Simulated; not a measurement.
# WKPb2F6, PBE: a self-consistent calculation at fixed positions

Program: an electronic-structure code (development build), plane waves with its own PAW datasets. The cell is a known structure type with other elements put in, at an estimated volume. It was generated, and needn't be a real material.

## Input

Lengths are in Å, energies in eV and positions fractional. Keys for the starting density, mixing and convergence are left out.

```yaml
crystal:
  lattice:
    - [0.0, 4.244073, 4.244073]
    - [4.244073, 0.0, 4.244073]
    - [4.244073, 4.244073, 0.0]
  atoms:
    - { symbol: W, position: [0.0, 0.0, 0.0] }
    - { symbol: K, position: [0.5, 0.5, 0.5] }
    - { symbol: Pb, position: [0.25, 0.25, 0.25] }
    - { symbol: Pb, position: [0.75, 0.75, 0.75] }
    - { symbol: F, position: [0.773, 0.227, 0.227] }
    - { symbol: F, position: [0.227, 0.773, 0.227] }
    - { symbol: F, position: [0.227, 0.773, 0.773] }
    - { symbol: F, position: [0.773, 0.227, 0.773] }
    - { symbol: F, position: [0.227, 0.227, 0.773] }
    - { symbol: F, position: [0.773, 0.773, 0.227] }
kpoints:
  mp_grid: { grid: [4, 4, 4], shift: [0.0, 0.0, 0.0] }
magnetization:
  spin_polarized: false
scf:
  occupations: { method: gaussian, width: 0.0234 }
  lower_state_search: "off"
hamiltonian:
  pseudopotentials: { kind: paw }
  xc: pbe
total_charge: -1
basis:
  ecutwfc: 420
```

## Result

- Free energy: -40572.7716 eV per cell, -4057.2772 eV per atom (its zero depends on the PAW datasets)
- Energy extrapolated to zero smearing: -40572.7681 eV per cell
- Valence electrons: 94
- k-points at the start of the run: 8
- Spin: not polarised

Electrons near each atom are the smooth valence density's integral over a sphere (radii in Å: W 1.40, K 1.40, Pb 1.40, F 0.96). The spheres may overlap, only waves up to 11 Å⁻¹ are summed, and the values aren't ionic charges.

| Atom | Electrons |
|---|---|
| W 1 | 13.52 |
| K 2 | 8.16 |
| Pb 3 | 11.99 |
| Pb 4 | 11.99 |
| F 5 | 6.78 |
| F 6 | 6.78 |
| F 7 | 6.78 |
| F 8 | 6.78 |
| F 9 | 6.78 |
| F 10 | 6.78 |

Long-wave Fourier components of the smooth valence density, as its integral over the cell times exp(-iG·r), in electrons:

| h k l | d, Å | Re | Im |
|---|---|---|---|
| 0 0 1 | 4.901 | 9.05 | 0.00 |
| 0 1 0 | 4.901 | 9.05 | 0.00 |
| 1 0 0 | 4.901 | 9.05 | 0.00 |
| 1 1 1 | 4.901 | 9.05 | 0.00 |
| 0 1 1 | 4.244 | 9.29 | 0.00 |
| 1 0 1 | 4.244 | 9.29 | 0.00 |
| 1 1 0 | 4.244 | 9.29 | 0.00 |
| 0 1 -1 | 3.001 | 17.3 | 0.00 |
| 1 0 -1 | 3.001 | 17.3 | 0.00 |
| 1 1 2 | 3.001 | 17.3 | 0.00 |
| 1 2 1 | 3.001 | 17.3 | 0.00 |
| 1 -1 0 | 3.001 | 17.3 | 0.00 |
| 2 1 1 | 3.001 | 17.3 | 0.00 |
| 0 1 2 | 2.559 | 0.43 | 0.00 |

This state isn't known to be the ground state.
